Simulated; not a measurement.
# Cr2Cl2O2, PBE with spin-orbit coupling: a self-consistent calculation at fixed positions

Program: an electronic-structure code (development build), plane waves with its own PAW datasets. The cell is a known structure type with other elements put in, at an estimated volume. It was generated, and needn't be a real material.

## Input

Lengths are in Å, energies in eV and positions fractional. Keys for the starting density, mixing and convergence are left out.

```yaml
crystal:
  lattice:
    - [3.783999, 0.0, 0.0]
    - [0.0, 7.925377, 0.0]
    - [0.0, 0.0, 3.305494]
  atoms:
    - { symbol: Cr, position: [0.25, 0.11568, 0.75], spin: 3, spin_axis: [1.0, 0.0, 0.0] }
    - { symbol: Cr, position: [0.75, 0.88432, 0.25], spin: 3, spin_axis: [1.0, 0.0, 0.0] }
    - { symbol: Cl, position: [0.25, 0.33003, 0.25] }
    - { symbol: Cl, position: [0.75, 0.66997, 0.75] }
    - { symbol: O, position: [0.25, 0.95168, 0.25] }
    - { symbol: O, position: [0.75, 0.04832, 0.75] }
kpoints:
  mp_grid: { grid: [5, 3, 5], shift: [0.5, 0.5, 0.5] }
magnetization:
  noncollinear: true
  spin_orbit: true
scf:
  occupations: { method: methfessel_paxton, width: 0.0703 }
hamiltonian:
  pseudopotentials: { kind: paw_fr }
  xc: pbe
basis:
  ecutwfc: 420
```

## Result

- Free energy: -10054.0050 eV per cell, -1675.6675 eV per atom (its zero depends on the PAW datasets)
- Energy extrapolated to zero smearing: -10054.0050 eV per cell
- Valence electrons: 54
- k-points at the start of the run: 18
- Spin: spinor wavefunctions
- Total spin moment of the cell: about (6.0, 0.0, 0.0) μB

Electrons near each atom are the smooth valence density's integral over a sphere (radii in Å: Cr 1.40, Cl 1.28, O 0.95). The spheres may overlap, only waves up to 11 Å⁻¹ are summed, and the values aren't ionic charges. The spin moments are the program's own, under a smooth weight round each atom that overlaps its neighbours', so an atom can show some of a neighbour's spin and they needn't add up to the total.

| Atom | Electrons | Spin moment (x, y, z), μB |
|---|---|---|
| Cr 1 | 13.65 | 2.64, 0.00, 0.00 |
| Cr 2 | 13.65 | 2.64, 0.00, 0.00 |
| Cl 3 | 6.24 | 0.06, 0.00, 0.00 |
| Cl 4 | 6.24 | 0.06, 0.00, 0.00 |
| O 5 | 5.72 | 0.41, 0.00, 0.00 |
| O 6 | 5.72 | 0.41, 0.00, 0.00 |

Long-wave Fourier components of the smooth valence density, as its integral over the cell times exp(-iG·r), in electrons:

| h k l | d, Å | Re | Im |
|---|---|---|---|
| 0 1 0 | 7.925 | 24.2 | 0.00 |
| 0 2 0 | 3.963 | 5.75 | 0.00 |
| 1 1 0 | 3.415 | -17.6 | 0.00 |
| 1 -1 0 | 3.415 | 17.6 | 0.00 |
| 0 1 1 | 3.051 | 8.81 | 0.00 |
| 0 1 -1 | 3.051 | -8.81 | 0.00 |
| 1 2 0 | 2.737 | -7.57 | 0.00 |
| 1 -2 0 | 2.737 | 7.57 | 0.00 |
| 0 3 0 | 2.642 | 0.95 | 0.00 |
| 0 2 1 | 2.538 | 25.4 | 0.00 |
| 0 2 -1 | 2.538 | -25.4 | 0.00 |
| 1 0 1 | 2.489 | 3.47 | 0.00 |
| 1 0 -1 | 2.489 | -3.47 | 0.00 |
| 1 1 1 | 2.375 | 6.78 | 0.00 |

This state isn't known to be the ground state.
